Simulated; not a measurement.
# Zr6Ag4, a composed functional: a self-consistent calculation at fixed positions

Program: an electronic-structure code (development build), plane waves with its own PAW datasets. The cell is a known structure type with other elements put in, at an estimated volume, with no exact symmetry. It was generated, and needn't be a real material.

## Input

Lengths are in Å, energies in eV and positions fractional. Keys for the starting density, mixing and convergence are left out.

```yaml
crystal:
  lattice:
    - [7.22476234, -0.05096667, 0.00191887]
    - [-0.05096667, 7.22514511, 0.06408609]
    - [0.00102406, 0.03419789, 3.78048429]
  atoms:
    - { symbol: Zr, position: [0.115664, 0.697554, 0.482174] }
    - { symbol: Zr, position: [0.271407, 0.138728, 0.51343] }
    - { symbol: Zr, position: [0.806971, 0.348501, 0.474345] }
    - { symbol: Zr, position: [0.647529, 0.819773, 0.530669] }
    - { symbol: Ag, position: [0.391219, 0.887347, 0.987085] }
    - { symbol: Ag, position: [0.143495, 0.366932, 0.015192] }
    - { symbol: Ag, position: [0.659669, 0.147917, 0.98038] }
    - { symbol: Ag, position: [0.848362, 0.606832, 0.998099] }
    - { symbol: Zr, position: [0.977602, 0.994731, 0.954252] }
    - { symbol: Zr, position: [0.468177, 0.478307, 0.995163] }
kpoints:
  mp_grid: { grid: [3, 3, 5], shift: [0.0, 0.5, 0.0] }
magnetization:
  spin_polarized: false
scf:
  occupations: { method: fermi_dirac }
  lower_state_search: "off"
hamiltonian:
  pseudopotentials: { kind: paw }
  xc: { exchange: r2scan, correlation: pbe }
basis:
  ecutwfc: 500
```

## Result

- Free energy: -55576.8996 eV per cell, -5557.6900 eV per atom (its zero depends on the PAW datasets)
- Energy extrapolated to zero smearing: -55576.7015 eV per cell
- Valence electrons: 148
- k-points at the start of the run: 23
- Spin: not polarised

Electrons near each atom are the smooth valence density's integral over a sphere (radii in Å: Zr 1.40, Ag 1.40). The spheres may overlap, only waves up to 11 Å⁻¹ are summed, and the values aren't ionic charges.

| Atom | Electrons |
|---|---|
| Zr 1 | 9.98 |
| Zr 2 | 10.09 |
| Zr 3 | 10.14 |
| Zr 4 | 10.01 |
| Ag 5 | 18.47 |
| Ag 6 | 18.53 |
| Ag 7 | 18.55 |
| Ag 8 | 18.58 |
| Zr 9 | 10.16 |
| Zr 10 | 10.03 |

Long-wave Fourier components of the smooth valence density, as its integral over the cell times exp(-iG·r), in electrons:

| h k l | d, Å | Re | Im |
|---|---|---|---|
| 1 0 0 | 7.224 | 1.95 | 4.51 |
| 0 1 0 | 7.224 | 0.16 | -2.98 |
| 1 -1 0 | 5.145 | -17.0 | -2.66 |
| 1 1 0 | 5.072 | -19.3 | -5.62 |
| 0 0 1 | 3.780 | 42.9 | 4.12 |
| 2 0 0 | 3.612 | -11.1 | -2.03 |
| 0 2 0 | 3.612 | 0.18 | 4.00 |
| 0 1 1 | 3.374 | -4.00 | -0.02 |
| 1 0 1 | 3.350 | -6.19 | -0.07 |
| 1 0 -1 | 3.348 | -2.08 | 5.01 |
| 0 1 -1 | 3.325 | -1.22 | -12.0 |
| 2 -1 0 | 3.249 | 21.4 | -14.1 |
| 1 -2 0 | 3.249 | -22.1 | 4.71 |
| 2 1 0 | 3.213 | -16.6 | 12.0 |

This state isn't known to be the ground state.
